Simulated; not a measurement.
# SeTm, PBEsol +U: a self-consistent calculation at fixed positions

Program: an electronic-structure code (development build), plane waves with its own PAW datasets. The cell is a known structure type with other elements put in, then strained and with its atoms displaced. It was generated, and needn't be a real material.

## Input

Lengths are in Å, energies in eV and positions fractional. Keys for the starting density, mixing and convergence are left out.

```yaml
crystal:
  lattice:
    - [-0.019168, 2.90483, 2.912164]
    - [2.883573, -0.026481, 2.919477]
    - [2.855821, 2.884392, 0.001271]
  atoms:
    - { symbol: Se, position: [0.497644, 0.536149, 0.478815] }
    - { symbol: Tm, position: [0.962097, 0.038727, 0.991934] }
kpoints:
  mp_grid: { grid: [5, 5, 5], shift: [0.5, 0.5, 0.5] }
magnetization:
  spin_polarized: true
  magnetic_field: -4.31
scf:
  occupations: { method: fermi_dirac }
hamiltonian:
  pseudopotentials: { kind: paw }
  xc: pbesol
  hubbard:
    projectors: all-electron-ortho-atomic
    sites: [{ species: Tm, l: f, u_eff: 7.35 }]
basis:
  ecutwfc: 420
```

## Result

- Free energy: -18223.0541 eV per cell, -9111.5271 eV per atom (its zero depends on the PAW datasets)
- Energy extrapolated to zero smearing: -18223.0540 eV per cell
- Valence electrons: 39
- k-points at the start of the run: 63
- Spin: collinear
- Total spin moment of the cell: about -1.0 μB

Electrons near each atom are the smooth valence density's integral over a sphere (radii in Å: Se 1.40, Tm 1.40). The spheres may overlap, only waves up to 11 Å⁻¹ are summed, and the values aren't ionic charges. The spin moments are the program's own, from other spheres that don't overlap.

| Atom | Electrons | Spin moment, μB |
|---|---|---|
| Se 1 | 15.17 | 0.01 |
| Tm 2 | 20.98 | -1.01 |

Eigenvalues of the Hubbard occupation matrices (spin up; spin down):

- Tm 2 4f: 0.00 0.99 0.99 0.99 0.99 0.99 0.99; 0.99 0.99 1.00 1.00 1.00 1.00 1.00

Long-wave Fourier components of the smooth valence density, as the integral over the cell of the density times exp(-iG·r), in electrons:

| h k l | d, Å | Re | Im |
|---|---|---|---|
| 0 1 0 | 3.373 | 4.95 | -1.43 |
| 1 0 0 | 3.362 | 4.67 | 3.82 |
| 1 1 1 | 3.332 | 5.16 | 1.70 |
| 0 0 1 | 3.330 | 5.21 | -0.70 |
| 1 1 0 | 2.915 | 26.2 | -2.35 |
| 1 0 1 | 2.908 | 25.6 | 6.03 |
| 0 1 1 | 2.879 | 25.8 | -3.97 |
| 1 -1 0 | 2.063 | 18.5 | 7.52 |
| 0 1 -1 | 2.061 | 19.1 | -6.32 |
| 2 1 1 | 2.057 | 19.5 | 2.86 |
| 1 2 1 | 2.051 | 19.4 | -4.76 |
| 1 0 -1 | 2.045 | 19.7 | 1.30 |
| 1 1 2 | 2.029 | 19.7 | 1.57 |
| 1 -1 1 | 1.762 | 2.58 | 2.74 |

This state isn't known to be the ground state. An open f shell has many self-consistent states, and a run often ends in a higher one.
